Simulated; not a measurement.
# K3Cu4O4, PBE +U: a self-consistent calculation at fixed positions

Program: an electronic-structure code (development build), plane waves with its own PAW datasets. The cell is a crystal's, with a point defect. It was generated, and needn't be a real material.

## Input

Lengths are in Å, energies in eV and positions fractional. Keys for the starting density, mixing and convergence are left out.

```yaml
crystal:
  lattice:
    - [0.078362, 0.060213, 5.065851]
    - [4.760362, -4.743695, 2.548522]
    - [4.453499, 4.515194, -2.413838]
  atoms:
    - { symbol: K, position: [0.06188, 0.201803, 0.819139] }
    - { symbol: K, position: [0.752753, 0.80727, 0.801136] }
    - { symbol: K, position: [0.43793, 0.813943, 0.178044] }
    - { symbol: Cu, position: [0.082982, 0.500243, 0.216596], spin: 1.0 }
    - { symbol: Cu, position: [0.381304, 0.208976, 0.4746], spin: -1.0 }
    - { symbol: Cu, position: [0.40431, 0.504948, 0.774816], spin: 1.0 }
    - { symbol: Cu, position: [0.123224, 0.789799, 0.522774], spin: -1.0 }
    - { symbol: O, position: [0.232536, 0.772725, 0.775211] }
    - { symbol: O, position: [0.007822, 0.767968, 0.215016] }
    - { symbol: O, position: [0.232068, 0.227191, 0.222756] }
    - { symbol: O, position: [0.55804, 0.2183, 0.780027] }
kpoints:
  mp_grid: { grid: [4, 3, 3], shift: [0.5, 0.0, 0.0] }
magnetization:
  spin_polarized: true
scf:
  occupations: { method: fermi_dirac }
hamiltonian:
  pseudopotentials: { kind: paw }
  xc: pbe
  hubbard:
    projectors: all-electron-ortho-atomic
    sites: [{ species: Cu, l: d, u_eff: 1.11 }]
basis:
  ecutwfc: 420
```

## Result

- Free energy: -33380.8672 eV per cell, -3034.6243 eV per atom (its zero depends on the PAW datasets)
- Energy extrapolated to zero smearing: -33380.8092 eV per cell
- Valence electrons: 127
- k-points at the start of the run: 18
- Spin: collinear
- Total spin moment of the cell: about -0.7 μB

Electrons near each atom are the smooth valence density's integral over a sphere (radii in Å: K 1.40, Cu 1.40, O 0.95). The spheres may overlap, only waves up to 11 Å⁻¹ are summed, and the values aren't ionic charges. The spin moments are the program's own, from other spheres that don't overlap.

| Atom | Electrons | Spin moment, μB |
|---|---|---|
| K 1 | 7.94 | 0.00 |
| K 2 | 7.95 | 0.00 |
| K 3 | 7.94 | 0.00 |
| Cu 4 | 19.08 | -0.12 |
| Cu 5 | 19.51 | -0.16 |
| Cu 6 | 18.99 | -0.03 |
| Cu 7 | 19.57 | -0.03 |
| O 8 | 5.85 | -0.02 |
| O 9 | 5.61 | -0.07 |
| O 10 | 5.76 | -0.15 |
| O 11 | 5.57 | -0.09 |

Long-wave Fourier components of the smooth valence density, as its integral over the cell times exp(-iG·r), in electrons:

| h k l | d, Å | Re | Im |
|---|---|---|---|
| 0 1 0 | 6.714 | -15.1 | 7.62 |
| 0 0 1 | 6.387 | -15.3 | 7.19 |
| 0 1 -1 | 4.654 | -11.1 | 0.20 |
| 0 1 1 | 4.601 | -11.0 | 4.00 |
| 1 1 0 | 4.495 | -5.00 | 33.2 |
| 1 0 0 | 4.493 | 2.05 | -48.0 |
| 1 1 -1 | 4.403 | 1.09 | -53.3 |
| 1 0 -1 | 4.379 | 8.71 | 40.9 |
| 0 2 0 | 3.357 | -27.2 | 2.49 |
| 1 2 0 | 3.265 | -4.56 | 16.4 |
| 1 -1 0 | 3.263 | 1.19 | -10.1 |
| 1 2 -1 | 3.238 | -5.04 | -4.10 |
| 1 0 1 | 3.229 | -4.56 | -5.19 |
| 1 1 1 | 3.220 | -5.88 | 17.8 |

This state isn't known to be the ground state.
